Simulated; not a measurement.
# Si2LuPt2, PBE: a self-consistent calculation at fixed positions

Program: an electronic-structure code (development build), plane waves with its own PAW datasets. The cell is a known structure type with other elements put in, then strained and with its atoms displaced. It was generated, and needn't be a real material.

## Input

Lengths are in Å, energies in eV and positions fractional. Keys for the starting density, mixing and convergence are left out.

```yaml
crystal:
  lattice:
    - [0.003753, 4.203325, 0.02715]
    - [4.008185, 0.003753, -0.040421]
    - [2.055574, 2.07022, -5.009466]
  atoms:
    - { symbol: Si, position: [0.366244, 0.346237, 0.272475] }
    - { symbol: Si, position: [0.661703, 0.627553, 0.726916] }
    - { symbol: Lu, position: [0.020932, 0.998122, 0.989561] }
    - { symbol: Pt, position: [0.753912, 0.252726, 0.492959] }
    - { symbol: Pt, position: [0.260048, 0.751424, 0.498011] }
kpoints:
  mp_grid: { grid: [5, 5, 4], shift: [0.0, 0.0, 0.0] }
magnetization:
  spin_polarized: false
scf:
  occupations: { method: fermi_dirac }
  lower_state_search: "off"
hamiltonian:
  pseudopotentials: { kind: paw }
  xc: pbe
basis:
  ecutwfc: 420
```

## Result

- Free energy: -41053.8603 eV per cell, -8210.7721 eV per atom (its zero depends on the PAW datasets)
- Energy extrapolated to zero smearing: -41053.8189 eV per cell
- Valence electrons: 69
- k-points at the start of the run: 51
- Spin: not polarised

Electrons near each atom are the smooth valence density's integral over a sphere (radii in Å: Si 1.40, Lu 1.40, Pt 1.40). The spheres may overlap, only waves up to 11 Å⁻¹ are summed, and the values aren't ionic charges.

| Atom | Electrons |
|---|---|
| Si 1 | 4.13 |
| Si 2 | 4.04 |
| Lu 3 | 22.77 |
| Pt 4 | 17.46 |
| Pt 5 | 17.49 |

Long-wave Fourier components of the smooth valence density, as its integral over the cell times exp(-iG·r), in electrons:

| h k l | d, Å | Re | Im |
|---|---|---|---|
| 0 0 1 | 5.002 | -9.11 | 0.55 |
| 1 0 0 | 3.893 | 16.6 | -2.34 |
| 1 0 1 | 3.857 | 17.7 | -1.07 |
| 0 1 1 | 3.746 | 16.4 | 1.28 |
| 0 1 0 | 3.695 | 16.8 | 0.04 |
| 1 1 1 | 2.903 | -2.41 | -0.30 |
| 1 -1 0 | 2.897 | -2.58 | -2.12 |
| 1 0 -1 | 2.629 | 16.7 | -3.21 |
| 1 0 2 | 2.596 | 15.7 | -0.11 |
| 0 1 2 | 2.589 | 17.0 | 2.34 |
| 0 1 -1 | 2.538 | 16.6 | -0.76 |
| 1 -1 -1 | 2.533 | 32.9 | -4.18 |
| 1 1 2 | 2.517 | 33.1 | 0.17 |
| 1 1 0 | 2.505 | 32.6 | -2.84 |

This state isn't known to be the ground state.
